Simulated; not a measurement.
# BiMn3N, a composed functional: a self-consistent calculation at fixed positions

Program: an electronic-structure code (development build), plane waves with its own PAW datasets. The cell is a known structure type with other elements put in, then strained and with its atoms displaced. It was generated, and needn't be a real material.

## Input

Lengths are in Å, energies in eV and positions fractional. Keys for the starting density, mixing and convergence are left out.

```yaml
crystal:
  lattice:
    - [4.167229, -0.029148, -0.026335]
    - [-0.029148, 4.046385, -0.019076]
    - [-0.026335, -0.019076, 4.05743]
  atoms:
    - { symbol: Bi, position: [0.00599, 0.989254, 0.998419] }
    - { symbol: Mn, position: [0.023511, 0.507845, 0.496764] }
    - { symbol: Mn, position: [0.501088, 0.992058, 0.508917] }
    - { symbol: Mn, position: [0.473761, 0.509501, 0.977662] }
    - { symbol: "N", position: [0.499541, 0.510366, 0.498745] }
kpoints:
  mp_grid: { grid: [4, 5, 5], shift: [0.0, 0.5, 0.0] }
magnetization:
  spin_polarized: false
scf:
  occupations: { method: fermi_dirac }
  lower_state_search: "off"
hamiltonian:
  pseudopotentials: { kind: paw }
  xc:
    exchange: { pbe: { weight: 1.0, kappa: 1.0, mu: 0.1127 } }
    correlation: pbe
basis:
  ecutwfc: 420
```

## Result

- Free energy: -24165.2884 eV per cell, -4833.0577 eV per atom (its zero depends on the PAW datasets)
- Energy extrapolated to zero smearing: -24165.1377 eV per cell
- Valence electrons: 65
- k-points at the start of the run: 51
- Spin: not polarised

Electrons near each atom are the smooth valence density's integral over a sphere (radii in Å: Bi 1.40, Mn 1.40, N 1.02). The spheres may overlap, only waves up to 11 Å⁻¹ are summed, and the values aren't ionic charges.

| Atom | Electrons |
|---|---|
| Bi 1 | 12.96 |
| Mn 2 | 14.70 |
| Mn 3 | 14.77 |
| Mn 4 | 14.78 |
| N 5 | 4.94 |

Long-wave Fourier components of the smooth valence density, as its integral over the cell times exp(-iG·r), in electrons:

| h k l | d, Å | Re | Im |
|---|---|---|---|
| 1 0 0 | 4.167 | -5.76 | -4.18 |
| 0 0 1 | 4.057 | -5.88 | 2.23 |
| 0 1 0 | 4.046 | -5.78 | 2.90 |
| 1 0 -1 | 2.926 | 0.72 | 1.63 |
| 1 -1 0 | 2.924 | 0.35 | 3.35 |
| 1 0 1 | 2.888 | 1.07 | -2.60 |
| 1 1 0 | 2.882 | 0.67 | 2.67 |
| 0 1 -1 | 2.879 | 0.74 | 0.43 |
| 0 1 1 | 2.851 | 0.48 | -0.68 |
| 1 -1 -1 | 2.374 | 29.4 | -1.14 |
| 1 -1 1 | 2.369 | 28.8 | 0.71 |
| 1 1 -1 | 2.367 | 29.2 | -1.03 |
| 1 1 1 | 2.332 | 28.6 | 0.84 |
| 2 0 0 | 2.083 | 29.5 | -0.25 |

This state isn't known to be the ground state.
